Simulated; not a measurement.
# Pt, PBE: a self-consistent calculation at fixed positions

Program: an electronic-structure code (development build), plane waves with its own PAW datasets. The cell matches entry 1011107 of the Crystallography Open Database, at 1.036 times its volume per atom.

## Input

Lengths are in Å, energies in eV and positions fractional. Keys for the starting density, mixing and convergence are left out.

```yaml
crystal:
  lattice:
    - [0.0, 1.97852, 1.97852]
    - [1.97852, 0.0, 1.97852]
    - [1.97852, 1.97852, 0.0]
  atoms:
    - { symbol: Pt, position: [0.0, 0.0, 0.0] }
kpoints:
  mp_grid: { grid: [8, 8, 8], shift: [0.0, 0.0, 0.0] }
magnetization:
  spin_polarized: false
scf:
  occupations: { method: cold, width: 0.21 }
  lower_state_search: "off"
hamiltonian:
  pseudopotentials: { kind: paw }
  xc: pbe
basis:
  ecutwfc: 420
```

## Result

- Free energy: -12522.9980 eV per cell, -12522.9980 eV per atom (its zero depends on the PAW datasets)
- Energy extrapolated to zero smearing: -12522.9985 eV per cell
- Valence electrons: 18
- k-points at the start of the run: 29
- Spin: not polarised

Electrons near each atom are the smooth valence density's integral over a sphere (radii in Å: Pt 1.40). The spheres may overlap, only waves up to 11 Å⁻¹ are summed, and the values aren't ionic charges.

| Atom | Electrons |
|---|---|
| Pt 1 | 17.01 |

Long-wave Fourier components of the smooth valence density, as its integral over the cell times exp(-iG·r), in electrons:

| h k l | d, Å | Re | Im |
|---|---|---|---|
| 0 0 1 | 2.285 | 7.84 | 0.00 |
| 0 1 0 | 2.285 | 7.84 | 0.00 |
| 1 0 0 | 2.285 | 7.84 | 0.00 |
| 1 1 1 | 2.285 | 7.84 | 0.00 |
| 0 1 1 | 1.978 | 6.25 | 0.00 |
| 1 0 1 | 1.978 | 6.25 | 0.00 |
| 1 1 0 | 1.978 | 6.25 | 0.00 |
| 0 1 -1 | 1.399 | 2.71 | 0.00 |
| 1 0 -1 | 1.399 | 2.71 | 0.00 |
| 1 1 2 | 1.399 | 2.71 | 0.00 |
| 1 2 1 | 1.399 | 2.71 | 0.00 |
| 1 -1 0 | 1.399 | 2.71 | 0.00 |
| 2 1 1 | 1.399 | 2.71 | 0.00 |
| 0 1 2 | 1.193 | 1.45 | 0.00 |

This state isn't known to be the ground state.
